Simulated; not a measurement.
# Ba2CaTeO6, a composed functional: a self-consistent calculation at fixed positions

Program: an electronic-structure code (development build), plane waves with its own PAW datasets. The cell is strained, with displaced atoms. It was generated, and needn't be a real material.

## Input

Lengths are in Å, energies in eV and positions fractional. Keys for the starting density, mixing and convergence are left out.

```yaml
crystal:
  lattice:
    - [-0.018745, 4.065246, 4.061391]
    - [4.023165, -0.009121, 4.051768]
    - [4.01861, 4.051067, -0.004566]
  atoms:
    - { symbol: Ba, position: [0.244994, 0.246129, 0.269374] }
    - { symbol: Ba, position: [0.742801, 0.742057, 0.762857] }
    - { symbol: Ca, position: [0.001143, 0.015466, 0.995226] }
    - { symbol: Te, position: [0.512367, 0.496954, 0.490405] }
    - { symbol: O, position: [0.703086, 0.239973, 0.29518] }
    - { symbol: O, position: [0.24552, 0.746801, 0.253599] }
    - { symbol: O, position: [0.264984, 0.709522, 0.741516] }
    - { symbol: O, position: [0.755075, 0.275275, 0.712808] }
    - { symbol: O, position: [0.302778, 0.246268, 0.706609] }
    - { symbol: O, position: [0.724386, 0.732941, 0.265017] }
kpoints:
  mp_grid: { grid: [4, 4, 4], shift: [0.5, 0.0, 0.5] }
magnetization:
  spin_polarized: false
scf:
  occupations: { method: fermi_dirac }
  lower_state_search: "off"
hamiltonian:
  pseudopotentials: { kind: paw }
  xc: { exchange: r2scan, correlation: pbe }
basis:
  ecutwfc: 500
```

## Result

- Free energy: -24165.4384 eV per cell, -2416.5438 eV per atom (its zero depends on the PAW datasets)
- Energy extrapolated to zero smearing: -24165.4384 eV per cell
- Valence electrons: 82
- k-points at the start of the run: 32
- Spin: not polarised

Electrons near each atom are the smooth valence density's integral over a sphere (radii in Å: Ba 1.40, Ca 1.40, Te 1.40, O 0.95). The spheres may overlap, only waves up to 11 Å⁻¹ are summed, and the values aren't ionic charges.

| Atom | Electrons |
|---|---|
| Ba 1 | 7.43 |
| Ba 2 | 7.42 |
| Ca 3 | 9.10 |
| Te 4 | 15.86 |
| O 5 | 5.91 |
| O 6 | 5.79 |
| O 7 | 5.85 |
| O 8 | 5.87 |
| O 9 | 5.89 |
| O 10 | 5.89 |

Long-wave Fourier components of the smooth valence density, as its integral over the cell times exp(-iG·r), in electrons:

| h k l | d, Å | Re | Im |
|---|---|---|---|
| 1 0 0 | 4.694 | -9.02 | 0.82 |
| 0 1 0 | 4.679 | -7.18 | -1.10 |
| 0 0 1 | 4.672 | -9.96 | -0.57 |
| 1 1 1 | 4.665 | -6.03 | -0.82 |
| 1 0 1 | 4.063 | 18.2 | -0.58 |
| 1 1 0 | 4.059 | 18.0 | -0.05 |
| 0 1 1 | 4.030 | 18.2 | 2.63 |
| 2 1 1 | 2.873 | 11.8 | 0.95 |
| 0 1 -1 | 2.870 | 11.7 | 3.93 |
| 1 -1 0 | 2.869 | 11.7 | -1.76 |
| 1 0 -1 | 2.865 | 13.0 | -1.86 |
| 1 2 1 | 2.855 | 12.1 | -4.79 |
| 1 1 2 | 2.853 | 11.7 | -0.57 |
| 2 0 1 | 2.453 | -6.33 | 0.89 |

This state isn't known to be the ground state.
